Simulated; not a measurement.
# CaCo3Si, r2SCAN: a self-consistent calculation at fixed positions

Program: an electronic-structure code (development build), plane waves with its own PAW datasets. The cell is a known structure type with other elements put in, at an estimated volume. It was generated, and needn't be a real material.

## Input

Lengths are in Å, energies in eV and positions fractional. Keys for the starting density, mixing and convergence are left out.

```yaml
crystal:
  lattice:
    - [3.771475, 0.0, 0.0]
    - [0.0, 3.771475, 0.0]
    - [0.0, 0.0, 3.771475]
  atoms:
    - { symbol: Ca, position: [0.5, 0.5, 0.5] }
    - { symbol: Co, position: [0.5, 0.0, 0.0] }
    - { symbol: Co, position: [0.0, 0.5, 0.0] }
    - { symbol: Co, position: [0.0, 0.0, 0.5] }
    - { symbol: Si, position: [0.0, 0.0, 0.0] }
kpoints:
  mp_grid: { grid: [5, 5, 5], shift: [0.0, 0.0, 0.0] }
magnetization:
  spin_polarized: false
scf:
  occupations: { method: fermi_dirac }
  lower_state_search: "off"
hamiltonian:
  pseudopotentials: { kind: paw }
  xc: r2scan
basis:
  ecutwfc: 500
```

## Result

- Free energy: -17849.1814 eV per cell, -3569.8363 eV per atom (its zero depends on the PAW datasets)
- Energy extrapolated to zero smearing: -17849.1241 eV per cell
- Valence electrons: 65
- k-points at the start of the run: 10
- Spin: not polarised

Electrons near each atom are the smooth valence density's integral over a sphere (radii in Å: Ca 1.40, Co 1.39, Si 1.40). The spheres may overlap, only waves up to 11 Å⁻¹ are summed, and the values aren't ionic charges.

| Atom | Electrons |
|---|---|
| Ca 1 | 9.11 |
| Co 2 | 17.83 |
| Co 3 | 17.83 |
| Co 4 | 17.83 |
| Si 5 | 8.00 |

Long-wave Fourier components of the smooth valence density, as its integral over the cell times exp(-iG·r), in electrons:

| h k l | d, Å | Re | Im |
|---|---|---|---|
| 0 0 1 | 3.772 | 9.11 | 0.00 |
| 0 1 0 | 3.772 | 9.11 | 0.00 |
| 1 0 0 | 3.772 | 9.11 | 0.00 |
| 0 1 1 | 2.667 | -5.97 | 0.00 |
| 0 1 -1 | 2.667 | -5.97 | 0.00 |
| 1 0 1 | 2.667 | -5.97 | 0.00 |
| 1 0 -1 | 2.667 | -5.97 | 0.00 |
| 1 1 0 | 2.667 | -5.97 | 0.00 |
| 1 -1 0 | 2.667 | -5.97 | 0.00 |
| 1 1 1 | 2.178 | -34.7 | 0.00 |
| 1 1 -1 | 2.178 | -34.7 | 0.00 |
| 1 -1 1 | 2.178 | -34.7 | 0.00 |
| 1 -1 -1 | 2.178 | -34.7 | 0.00 |
| 0 0 2 | 1.886 | 30.5 | 0.00 |

This state isn't known to be the ground state.
